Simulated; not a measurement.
# LaSn3, HSE06: a self-consistent calculation at fixed positions

Program: an electronic-structure code (development build), plane waves with its own PAW datasets. The cell is strained, with displaced atoms. It was generated, and needn't be a real material.

## Input

Lengths are in Å, energies in eV and positions fractional. Keys for the starting density, mixing and convergence are left out.

```yaml
crystal:
  lattice:
    - [4.867692, -0.005227, -0.064142]
    - [-0.005227, 4.741906, -0.100241]
    - [-0.064142, -0.100241, 4.735798]
  atoms:
    - { symbol: La, position: [0.937496, 0.024988, 0.967582] }
    - { symbol: Sn, position: [0.979141, 0.459227, 0.507393] }
    - { symbol: Sn, position: [0.437596, 0.001602, 0.541782] }
    - { symbol: Sn, position: [0.468947, 0.507624, 0.056395] }
kpoints:
  mp_grid: { grid: [2, 3, 3], shift: [0, 0, 0] }
magnetization:
  spin_polarized: false
scf:
  occupations: { method: fermi_dirac }
hamiltonian:
  pseudopotentials: { kind: paw }
  xc: hse06
basis:
  ecutwfc: 420
```

## Result

The hybrid ran on the mesh above. Its free energy and density were then corrected to a 4×4×4 mesh, by adding the change that a PBE run showed between the two meshes.

- Free energy: -24341.4714 eV per cell, -6085.3678 eV per atom (its zero depends on the PAW datasets)
- Valence electrons: 53
- k-points at the start of the run: 10
- Spin: not polarised

Electrons near each atom are the smooth valence density's integral over a sphere (radii in Å: La 1.40, Sn 1.40). The spheres may overlap, only waves up to 11 Å⁻¹ are summed, and the values aren't ionic charges.

| Atom | Electrons |
|---|---|
| La 1 | 8.24 |
| Sn 2 | 12.23 |
| Sn 3 | 12.23 |
| Sn 4 | 12.19 |

Long-wave Fourier components of the smooth valence density, as the integral over the cell of the density times exp(-iG·r), in electrons:

| h k l | d, Å | Re | Im |
|---|---|---|---|
| 1 0 0 | 4.866 | -3.52 | -2.18 |
| 0 1 0 | 4.739 | -3.65 | -3.47 |
| 0 0 1 | 4.731 | -4.39 | 1.01 |
| 1 0 -1 | 3.439 | -4.72 | 0.08 |
| 0 1 -1 | 3.421 | -4.30 | -4.05 |
| 1 -1 0 | 3.400 | -4.46 | 2.29 |
| 1 1 0 | 3.390 | -3.17 | -4.35 |
| 1 0 1 | 3.348 | -5.02 | 4.43 |
| 0 1 1 | 3.280 | -3.47 | 7.83 |
| 1 1 -1 | 2.822 | 23.4 | 11.7 |
| 1 -1 1 | 2.776 | 25.0 | 1.23 |
| 1 -1 -1 | 2.746 | 22.7 | 9.37 |
| 1 1 1 | 2.694 | 24.3 | 3.18 |
| 2 0 0 | 2.433 | 19.0 | 10.6 |

This state isn't known to be the ground state.
